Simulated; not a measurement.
# Ru2As4, PBE: a self-consistent calculation at fixed positions

Program: an electronic-structure code (development build), plane waves with its own PAW datasets. The cell is a known structure type with other elements put in, at an estimated volume. It was generated, and needn't be a real material.

## Input

Lengths are in Å, energies in eV and positions fractional. Keys for the starting density, mixing and convergence are left out.

```yaml
crystal:
  lattice:
    - [5.410749, 0.0, 0.0]
    - [0.0, 6.229832, 0.0]
    - [0.0, 0.0, 3.035767]
  atoms:
    - { symbol: Ru, position: [0.0, 0.0, 0.0] }
    - { symbol: Ru, position: [0.5, 0.5, 0.5] }
    - { symbol: As, position: [0.1617, 0.3727, 0.0] }
    - { symbol: As, position: [0.8383, 0.6273, 0.0] }
    - { symbol: As, position: [0.6617, 0.1273, 0.5] }
    - { symbol: As, position: [0.3383, 0.8727, 0.5] }
kpoints:
  mp_grid: { grid: [4, 3, 6], shift: [0.5, 0.5, 0.0] }
magnetization:
  spin_polarized: false
scf:
  occupations: { method: fermi_dirac }
  lower_state_search: "off"
hamiltonian:
  pseudopotentials: { kind: paw }
  xc: pbe
basis:
  ecutwfc: 420
```

## Result

- Free energy: -31184.0216 eV per cell, -5197.3369 eV per atom (its zero depends on the PAW datasets)
- Energy extrapolated to zero smearing: -31184.0171 eV per cell
- Valence electrons: 92
- k-points at the start of the run: 16
- Spin: not polarised

Electrons near each atom are the smooth valence density's integral over a sphere (radii in Å: Ru 1.40, As 1.40). The spheres may overlap, only waves up to 11 Å⁻¹ are summed, and the values aren't ionic charges.

| Atom | Electrons |
|---|---|
| Ru 1 | 15.35 |
| Ru 2 | 15.35 |
| As 3 | 14.30 |
| As 4 | 14.30 |
| As 5 | 14.30 |
| As 6 | 14.30 |

Long-wave Fourier components of the smooth valence density, as its integral over the cell times exp(-iG·r), in electrons:

| h k l | d, Å | Re | Im |
|---|---|---|---|
| 1 1 0 | 4.085 | 6.77 | 0.00 |
| 1 -1 0 | 4.085 | 6.77 | 0.00 |
| 0 2 0 | 3.115 | 18.6 | 0.00 |
| 0 1 1 | 2.729 | -8.55 | 0.00 |
| 0 1 -1 | 2.729 | -8.55 | 0.00 |
| 2 0 0 | 2.705 | 0.74 | 0.00 |
| 1 2 0 | 2.700 | 31.5 | 0.00 |
| 1 -2 0 | 2.700 | -31.5 | 0.00 |
| 1 0 1 | 2.647 | 36.5 | 0.00 |
| 1 0 -1 | 2.647 | 36.5 | 0.00 |
| 2 1 0 | 2.482 | -22.4 | 0.00 |
| 2 -1 0 | 2.482 | 22.4 | 0.00 |
| 1 1 1 | 2.437 | -20.9 | 0.00 |
| 1 1 -1 | 2.437 | -20.9 | 0.00 |

This state isn't known to be the ground state.
